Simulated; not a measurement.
# Ru2SrO6Ag3, a composed functional: a self-consistent calculation at fixed positions

Program: an electronic-structure code (development build), plane waves with its own PAW datasets. The cell is a known structure type with other elements put in, then strained and with its atoms displaced. It was generated, and needn't be a real material.

## Input

Lengths are in Å, energies in eV and positions fractional. Keys for the starting density, mixing and convergence are left out.

```yaml
crystal:
  lattice:
    - [2.763804, 4.772146, 0.000496]
    - [2.758987, -4.76936, -0.000153]
    - [1.867904, 0.000491, -6.629887]
  atoms:
    - { symbol: Ru, position: [0.320157, 0.654393, 0.002425] }
    - { symbol: Ru, position: [0.674502, 0.344818, 0.992393] }
    - { symbol: Sr, position: [0.003712, 0.993931, 0.998162] }
    - { symbol: O, position: [0.385347, 0.393274, 0.849798] }
    - { symbol: O, position: [0.606616, 0.602959, 0.150299] }
    - { symbol: O, position: [0.731443, 0.083303, 0.833826] }
    - { symbol: O, position: [0.925783, 0.278432, 0.168517] }
    - { symbol: O, position: [0.277884, 0.925581, 0.176151] }
    - { symbol: O, position: [0.087628, 0.737221, 0.83877] }
    - { symbol: Ag, position: [0.836096, 0.174288, 0.492581] }
    - { symbol: Ag, position: [0.175956, 0.827804, 0.499684] }
    - { symbol: Ag, position: [0.506124, 0.50017, 0.498568] }
kpoints:
  mp_grid: { grid: [4, 4, 3], shift: [0.0, 0.0, 0.5] }
magnetization:
  spin_polarized: false
scf:
  occupations: { method: fermi_dirac, width: 0.0254 }
  lower_state_search: "off"
hamiltonian:
  pseudopotentials: { kind: paw }
  xc: { exchange: { pbe: 0.39, slater: 0.61 }, correlation: pbe }
basis:
  ecutwfc: 420
```

## Result

- Free energy: -40762.6869 eV per cell, -3396.8906 eV per atom (its zero depends on the PAW datasets)
- Energy extrapolated to zero smearing: -40762.6745 eV per cell
- Valence electrons: 135
- k-points at the start of the run: 26
- Spin: not polarised

Electrons near each atom are the smooth valence density's integral over a sphere (radii in Å: Ru 1.40, Sr 1.40, O 0.95, Ag 1.40). The spheres may overlap, only waves up to 11 Å⁻¹ are summed, and the values aren't ionic charges.

| Atom | Electrons |
|---|---|
| Ru 1 | 15.24 |
| Ru 2 | 15.18 |
| Sr 3 | 8.88 |
| O 4 | 5.61 |
| O 5 | 5.60 |
| O 6 | 5.55 |
| O 7 | 5.57 |
| O 8 | 5.55 |
| O 9 | 5.62 |
| Ag 10 | 17.91 |
| Ag 11 | 17.92 |
| Ag 12 | 17.84 |

Long-wave Fourier components of the smooth valence density, as its integral over the cell times exp(-iG·r), in electrons:

| h k l | d, Å | Re | Im |
|---|---|---|---|
| 0 0 1 | 6.630 | 2.60 | -0.75 |
| 1 -1 0 | 4.771 | -9.17 | -0.55 |
| 1 0 0 | 4.646 | -5.11 | -0.86 |
| 0 1 0 | 4.642 | -8.71 | -0.15 |
| 1 0 1 | 4.315 | -3.64 | -0.68 |
| 0 1 1 | 4.312 | -6.30 | 0.12 |
| 1 -1 -1 | 3.873 | -4.31 | -0.69 |
| 1 -1 1 | 3.872 | -2.86 | -0.01 |
| 1 0 -1 | 3.441 | -4.54 | -0.22 |
| 0 1 -1 | 3.439 | -7.01 | 0.25 |
| 0 0 2 | 3.315 | 53.7 | 2.86 |
| 1 0 2 | 3.063 | -5.17 | 0.71 |
| 0 1 2 | 3.062 | -5.43 | 1.11 |
| 1 1 1 | 2.737 | -29.5 | 2.42 |

This state isn't known to be the ground state.
